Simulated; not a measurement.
# PuS, PBE +U with spin-orbit coupling: a self-consistent calculation at fixed positions

Program: an electronic-structure code (development build), plane waves with its own PAW datasets. The cell is a known structure type with other elements put in, at an estimated volume. It was generated, and needn't be a real material.

## Input

Lengths are in Å, energies in eV and positions fractional. Keys for the starting density, mixing and convergence are left out.

```yaml
crystal:
  lattice:
    - [0.0, 2.84737, 2.84737]
    - [2.84737, 0.0, 2.84737]
    - [2.84737, 2.84737, 0.0]
  atoms:
    - { symbol: Pu, position: [0.0, 0.0, 0.0] }
    - { symbol: S, position: [0.5, 0.5, 0.5] }
kpoints:
  mp_grid: { grid: [6, 6, 6], shift: [0.0, 0.0, 0.0] }
magnetization:
  noncollinear: true
  spin_orbit: true
scf:
  occupations: { method: fermi_dirac, width: 0.0914 }
hamiltonian:
  pseudopotentials: { kind: paw_fr }
  xc: pbe
  hubbard:
    projectors: all-electron-ortho-atomic
    sites: [{ species: Pu, l: f, u_eff: 1.23 }]
basis:
  ecutwfc: 420
```

## Result

- Free energy: -16073.7390 eV per cell, -8036.8695 eV per atom (its zero depends on the PAW datasets)
- Energy extrapolated to zero smearing: -16073.7264 eV per cell
- Valence electrons: 22
- k-points at the start of the run: 16
- Spin: spinor wavefunctions, with every site's spin moment under 0.01 μB

Electrons near each atom are the smooth valence density's integral over a sphere (radii in Å: Pu 1.40, S 1.32). The spheres may overlap, only waves up to 11 Å⁻¹ are summed, and the values aren't ionic charges.

| Atom | Electrons |
|---|---|
| Pu 1 | 13.23 |
| S 2 | 5.48 |

Eigenvalues of the Hubbard occupation matrices (spin and orbital together):

- Pu 1 5f: 0.02 0.02 0.03 0.03 0.03 0.03 0.03 0.03 0.83 0.83 0.83 0.83 0.90 0.90

Long-wave Fourier components of the smooth valence density, as the integral over the cell of the density times exp(-iG·r), in electrons:

| h k l | d, Å | Re | Im |
|---|---|---|---|
| 0 0 1 | 3.288 | 5.27 | 0.00 |
| 0 1 0 | 3.288 | 5.27 | 0.00 |
| 1 0 0 | 3.288 | 5.27 | 0.00 |
| 1 1 1 | 3.288 | 5.27 | 0.00 |
| 0 1 1 | 2.847 | 9.33 | 0.00 |
| 1 0 1 | 2.847 | 9.33 | 0.00 |
| 1 1 0 | 2.847 | 9.33 | 0.00 |
| 0 1 -1 | 2.013 | 4.43 | 0.00 |
| 1 0 -1 | 2.013 | 4.43 | 0.00 |
| 1 1 2 | 2.013 | 4.43 | 0.00 |
| 1 2 1 | 2.013 | 4.43 | 0.00 |
| 1 -1 0 | 2.013 | 4.43 | 0.00 |
| 2 1 1 | 2.013 | 4.43 | 0.00 |
| 0 1 2 | 1.717 | 1.99 | 0.00 |

A later search on this cell and these settings reached a state 549 meV per atom lower, so the state above isn't the ground state. An open f shell has many self-consistent states, and a run often ends in a higher one.
